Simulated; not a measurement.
# Bi2O4ClGd, PBE: a self-consistent calculation at fixed positions

Program: an electronic-structure code (development build), plane waves with its own PAW datasets. The cell is a slab in vacuum. It was generated, and needn't be a real material.

## Input

Lengths are in Å, energies in eV and positions fractional. Keys for the starting density, mixing and convergence are left out.

```yaml
crystal:
  lattice:
    - [3.835614, 0.0, 0.0]
    - [-0.136809, -8.704518, 0.0]
    - [0.0, 0.0, 11.244771]
  atoms:
    - { symbol: Bi, position: [0.480975, 0.71508, 0.260945] }
    - { symbol: Bi, position: [0.555124, 0.305858, 0.224301] }
    - { symbol: O, position: [0.554831, 0.849652, 0.070734] }
    - { symbol: O, position: [0.012162, 0.854861, 0.254564] }
    - { symbol: O, position: [0.480088, 0.134079, 0.082212] }
    - { symbol: O, position: [0.039857, 0.157885, 0.246533] }
    - { symbol: Cl, position: [0.007608, 0.508394, 0.086794] }
    - { symbol: Gd, position: [0.006936, 0.01277, 0.084686] }
kpoints:
  mp_grid: { grid: [5, 2, 1], shift: [0.5, 0.0, 0.0] }
magnetization:
  spin_polarized: false
scf:
  occupations: { method: fermi_dirac }
  lower_state_search: "off"
hamiltonian:
  pseudopotentials: { kind: paw }
  xc: pbe
basis:
  ecutwfc: 420
```

## Result

- Free energy: -37468.5645 eV per cell, -4683.5706 eV per atom (its zero depends on the PAW datasets)
- Energy extrapolated to zero smearing: -37468.1868 eV per cell
- Valence electrons: 79
- k-points at the start of the run: 6
- Spin: not polarised

Electrons near each atom are the smooth valence density's integral over a sphere (radii in Å: Bi 1.40, O 0.95, Cl 1.28, Gd 1.40). The spheres may overlap, only waves up to 11 Å⁻¹ are summed, and the values aren't ionic charges.

| Atom | Electrons |
|---|---|
| Bi 1 | 12.61 |
| Bi 2 | 12.64 |
| O 3 | 5.50 |
| O 4 | 5.56 |
| O 5 | 5.67 |
| O 6 | 5.58 |
| Cl 7 | 6.13 |
| Gd 8 | 16.06 |

Long-wave Fourier components of the smooth valence density, as its integral over the cell times exp(-iG·r), in electrons:

| h k l | d, Å | Re | Im |
|---|---|---|---|
| 0 0 1 | 11.245 | 32.4 | -57.5 |
| 0 1 0 | 8.704 | 16.6 | -0.34 |
| 0 1 1 | 6.883 | 13.6 | -11.1 |
| 0 1 -1 | 6.883 | 14.2 | 4.57 |
| 0 0 2 | 5.622 | -18.1 | -29.5 |
| 0 1 2 | 4.723 | 1.86 | -12.3 |
| 0 1 -2 | 4.723 | 13.8 | 11.8 |
| 0 2 0 | 4.352 | -5.06 | -0.33 |
| 0 2 1 | 4.059 | 13.0 | 10.8 |
| 0 2 -1 | 4.059 | 11.7 | -13.1 |
| 1 0 0 | 3.835 | -1.46 | 0.80 |
| 0 0 3 | 3.748 | -1.55 | 0.96 |
| 1 0 1 | 3.630 | 5.02 | 4.86 |
| 1 0 -1 | 3.630 | 4.18 | -2.99 |

This state isn't known to be the ground state.
